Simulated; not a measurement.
# Si4Re4La2, a composed functional: a self-consistent calculation at fixed positions

Program: an electronic-structure code (development build), plane waves with its own PAW datasets. The cell is a crystal's, with a point defect. It was generated, and needn't be a real material.

## Input

Lengths are in Å, energies in eV and positions fractional. Keys for the starting density, mixing and convergence are left out.

```yaml
crystal:
  lattice:
    - [-0.100545, 4.119336, -0.005264]
    - [4.180687, -0.102743, 0.008676]
    - [2.018525, 2.021653, -10.469971]
  atoms:
    - { symbol: Si, position: [0.60853, 0.371311, 0.292018] }
    - { symbol: Si, position: [0.415619, 0.650223, 0.709581] }
    - { symbol: Si, position: [0.963652, 0.716287, 0.577917] }
    - { symbol: Re, position: [0.044497, 0.301353, 0.435813] }
    - { symbol: Re, position: [0.474263, 0.195784, 0.567536] }
    - { symbol: Re, position: [0.550622, 0.780987, 0.426319] }
    - { symbol: La, position: [0.151182, 0.917607, 0.169112] }
    - { symbol: La, position: [0.844135, 0.053964, 0.826934] }
    - { symbol: Si, position: [0.700481, 0.48015, 0.077668] }
    - { symbol: Re, position: [0.296486, 0.519029, 0.928904] }
kpoints:
  mp_grid: { grid: [5, 5, 2], shift: [0.0, 0.5, 0.5] }
magnetization:
  spin_polarized: false
scf:
  occupations: { method: fermi_dirac }
  lower_state_search: "off"
hamiltonian:
  pseudopotentials: { kind: paw }
  xc: { exchange: r2scan, correlation: pbe }
basis:
  ecutwfc: 500
```

## Result

- Free energy: -58599.7246 eV per cell, -5859.9725 eV per atom (its zero depends on the PAW datasets)
- Energy extrapolated to zero smearing: -58599.6039 eV per cell
- Valence electrons: 98
- k-points at the start of the run: 25
- Spin: not polarised

Electrons near each atom are the smooth valence density's integral over a sphere (radii in Å: Si 1.40, Re 1.40, La 1.40). The spheres may overlap, only waves up to 11 Å⁻¹ are summed, and the values aren't ionic charges.

| Atom | Electrons |
|---|---|
| Si 1 | 3.97 |
| Si 2 | 4.00 |
| Si 3 | 3.81 |
| Re 4 | 14.02 |
| Re 5 | 14.12 |
| Re 6 | 13.99 |
| La 7 | 8.29 |
| La 8 | 8.32 |
| Si 9 | 3.70 |
| Re 10 | 13.80 |

Long-wave Fourier components of the smooth valence density, as its integral over the cell times exp(-iG·r), in electrons:

| h k l | d, Å | Re | Im |
|---|---|---|---|
| 0 0 1 | 10.472 | -18.2 | 0.19 |
| 0 0 2 | 5.236 | 21.4 | 14.4 |
| 0 1 0 | 4.099 | -2.49 | -5.47 |
| 0 1 1 | 4.093 | -2.51 | 7.55 |
| 1 0 1 | 4.040 | 7.93 | -11.1 |
| 1 0 0 | 4.037 | -8.60 | -8.85 |
| 0 1 -1 | 3.591 | -11.2 | 9.52 |
| 0 1 2 | 3.578 | -12.2 | -14.8 |
| 1 0 2 | 3.549 | -8.25 | -2.87 |
| 1 0 -1 | 3.542 | 7.58 | -2.30 |
| 0 0 3 | 3.490 | -13.6 | -0.39 |
| 1 -1 0 | 3.006 | 2.47 | 14.2 |
| 0 1 -2 | 2.964 | -4.40 | 2.92 |
| 0 1 3 | 2.952 | -3.16 | -0.78 |

This state isn't known to be the ground state.
